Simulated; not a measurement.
# Ge3Si3Rh3, PBE: a self-consistent calculation at fixed positions

Program: an electronic-structure code (development build), plane waves with its own PAW datasets. The cell is a known structure type with other elements put in, then strained and with its atoms displaced. It was generated, and needn't be a real material.

## Input

Lengths are in Å, energies in eV and positions fractional. Keys for the starting density, mixing and convergence are left out.

```yaml
crystal:
  lattice:
    - [6.704756, -0.040861, 0.001737]
    - [-3.387765, 5.887061, 0.026955]
    - [0.000893, 0.016523, 3.472567]
  atoms:
    - { symbol: Ge, position: [0.526138, 0.937496, 0.418047] }
    - { symbol: Ge, position: [0.418339, 0.403779, 0.534111] }
    - { symbol: Ge, position: [0.060668, 0.603566, 0.513189] }
    - { symbol: Si, position: [0.275219, 0.060134, 0.990914] }
    - { symbol: Si, position: [0.751878, 0.763302, 0.02767] }
    - { symbol: Si, position: [0.020336, 0.226251, 0.983317] }
    - { symbol: Rh, position: [0.987294, 0.957665, 0.538952] }
    - { symbol: Rh, position: [0.349137, 0.677993, 0.933063] }
    - { symbol: Rh, position: [0.674547, 0.316767, 0.072898] }
kpoints:
  mp_grid: { grid: [3, 3, 5], shift: [0.5, 0.0, 0.5] }
magnetization:
  spin_polarized: false
scf:
  occupations: { method: fermi_dirac, width: 0.1445 }
  lower_state_search: "off"
hamiltonian:
  pseudopotentials: { kind: paw }
  xc: pbe
basis:
  ecutwfc: 420
```

## Result

- Free energy: -34000.9597 eV per cell, -3777.8844 eV per atom (its zero depends on the PAW datasets)
- Energy extrapolated to zero smearing: -34000.8084 eV per cell
- Valence electrons: 105
- k-points at the start of the run: 23
- Spin: not polarised

Electrons near each atom are the smooth valence density's integral over a sphere (radii in Å: Ge 1.40, Si 1.40, Rh 1.40). The spheres may overlap, only waves up to 11 Å⁻¹ are summed, and the values aren't ionic charges.

| Atom | Electrons |
|---|---|
| Ge 1 | 13.26 |
| Ge 2 | 12.96 |
| Ge 3 | 13.05 |
| Si 4 | 3.79 |
| Si 5 | 3.77 |
| Si 6 | 3.49 |
| Rh 7 | 16.94 |
| Rh 8 | 16.81 |
| Rh 9 | 16.30 |

Long-wave Fourier components of the smooth valence density, as its integral over the cell times exp(-iG·r), in electrons:

| h k l | d, Å | Re | Im |
|---|---|---|---|
| 0 1 0 | 5.866 | -3.49 | 7.90 |
| 1 -1 0 | 5.852 | -7.68 | 1.00 |
| 1 0 0 | 5.791 | -9.77 | -6.59 |
| 0 0 1 | 3.472 | -15.1 | 0.47 |
| 1 -2 0 | 3.396 | 25.9 | 13.5 |
| 1 1 0 | 3.360 | 21.4 | 15.9 |
| 2 -1 0 | 3.352 | 21.9 | -12.3 |
| 0 1 1 | 3.001 | -15.5 | -10.9 |
| 1 -1 -1 | 2.992 | -8.08 | -6.54 |
| 1 0 1 | 2.985 | -2.14 | 12.3 |
| 1 -1 1 | 2.981 | -16.5 | 10.7 |
| 0 1 -1 | 2.976 | -3.12 | -2.65 |
| 1 0 -1 | 2.971 | -21.9 | 0.41 |
| 0 2 0 | 2.933 | 6.82 | 10.5 |

This state isn't known to be the ground state.
